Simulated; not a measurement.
# N8Fe4Si4, PBE: a self-consistent calculation at fixed positions

Program: an electronic-structure code (development build), plane waves with its own PAW datasets. The cell is a known structure type with other elements put in, at an estimated volume. It was generated, and needn't be a real material.

## Input

Lengths are in Å, energies in eV and positions fractional. Keys for the starting density, mixing and convergence are left out.

```yaml
crystal:
  lattice:
    - [5.089514, 0.0, 0.0]
    - [0.0, 5.876921, 0.0]
    - [0.0, 0.0, 4.779664]
  atoms:
    - { symbol: "N", position: [0.083, 0.125, 0.376] }
    - { symbol: "N", position: [0.917, 0.875, 0.876] }
    - { symbol: "N", position: [0.417, 0.625, 0.876] }
    - { symbol: "N", position: [0.583, 0.375, 0.376] }
    - { symbol: Fe, position: [0.083, 0.625, 0.0] }
    - { symbol: Fe, position: [0.917, 0.375, 0.5] }
    - { symbol: Fe, position: [0.417, 0.125, 0.5] }
    - { symbol: Fe, position: [0.583, 0.875, 0.0] }
    - { symbol: "N", position: [0.083, 0.625, 0.376] }
    - { symbol: "N", position: [0.917, 0.375, 0.876] }
    - { symbol: "N", position: [0.417, 0.125, 0.876] }
    - { symbol: "N", position: [0.583, 0.875, 0.376] }
    - { symbol: Si, position: [0.083, 0.125, 0.0] }
    - { symbol: Si, position: [0.917, 0.875, 0.5] }
    - { symbol: Si, position: [0.417, 0.625, 0.5] }
    - { symbol: Si, position: [0.583, 0.375, 0.0] }
kpoints:
  mp_grid: { grid: [4, 3, 4], shift: [0.0, 0.0, 0.0] }
magnetization:
  spin_polarized: false
scf:
  occupations: { method: fermi_dirac }
  lower_state_search: "off"
hamiltonian:
  pseudopotentials: { kind: paw }
  xc: pbe
basis:
  ecutwfc: 420
```

## Result

- Free energy: -23538.6228 eV per cell, -1471.1639 eV per atom (its zero depends on the PAW datasets)
- Energy extrapolated to zero smearing: -23538.4855 eV per cell
- Valence electrons: 120
- k-points at the start of the run: 18
- Spin: not polarised

Electrons near each atom are the smooth valence density's integral over a sphere (radii in Å: N 1.02, Fe 1.40, Si 1.40). The spheres may overlap, only waves up to 11 Å⁻¹ are summed, and the values aren't ionic charges.

| Atom | Electrons |
|---|---|
| N 1 | 5.35 |
| N 2 | 5.35 |
| N 3 | 5.35 |
| N 4 | 5.35 |
| Fe 5 | 17.58 |
| Fe 6 | 17.58 |
| Fe 7 | 17.58 |
| Fe 8 | 17.58 |
| N 9 | 5.34 |
| N 10 | 5.34 |
| N 11 | 5.34 |
| N 12 | 5.34 |
| Si 13 | 5.20 |
| Si 14 | 5.20 |
| Si 15 | 5.20 |
| Si 16 | 5.20 |

Long-wave Fourier components of the smooth valence density, as its integral over the cell times exp(-iG·r), in electrons:

| h k l | d, Å | Re | Im |
|---|---|---|---|
| 1 1 0 | 3.847 | -27.3 | 0.00 |
| 1 -1 0 | 3.847 | -27.3 | 0.00 |
| 0 1 1 | 3.708 | 0.05 | 31.3 |
| 0 1 -1 | 3.708 | -0.05 | 31.3 |
| 1 1 1 | 2.997 | -0.03 | 14.7 |
| 1 1 -1 | 2.997 | 0.03 | 14.7 |
| 1 -1 1 | 2.997 | -0.03 | 14.7 |
| 1 -1 -1 | 2.997 | 0.03 | 14.7 |
| 1 2 0 | 2.545 | -33.5 | 0.00 |
| 1 -2 0 | 2.545 | 33.5 | 0.00 |
| 2 0 0 | 2.545 | 33.8 | 0.00 |
| 0 0 2 | 2.390 | 41.4 | 22.1 |
| 2 1 0 | 2.335 | 22.8 | 0.00 |
| 2 -1 0 | 2.335 | -22.8 | 0.00 |

This state isn't known to be the ground state.
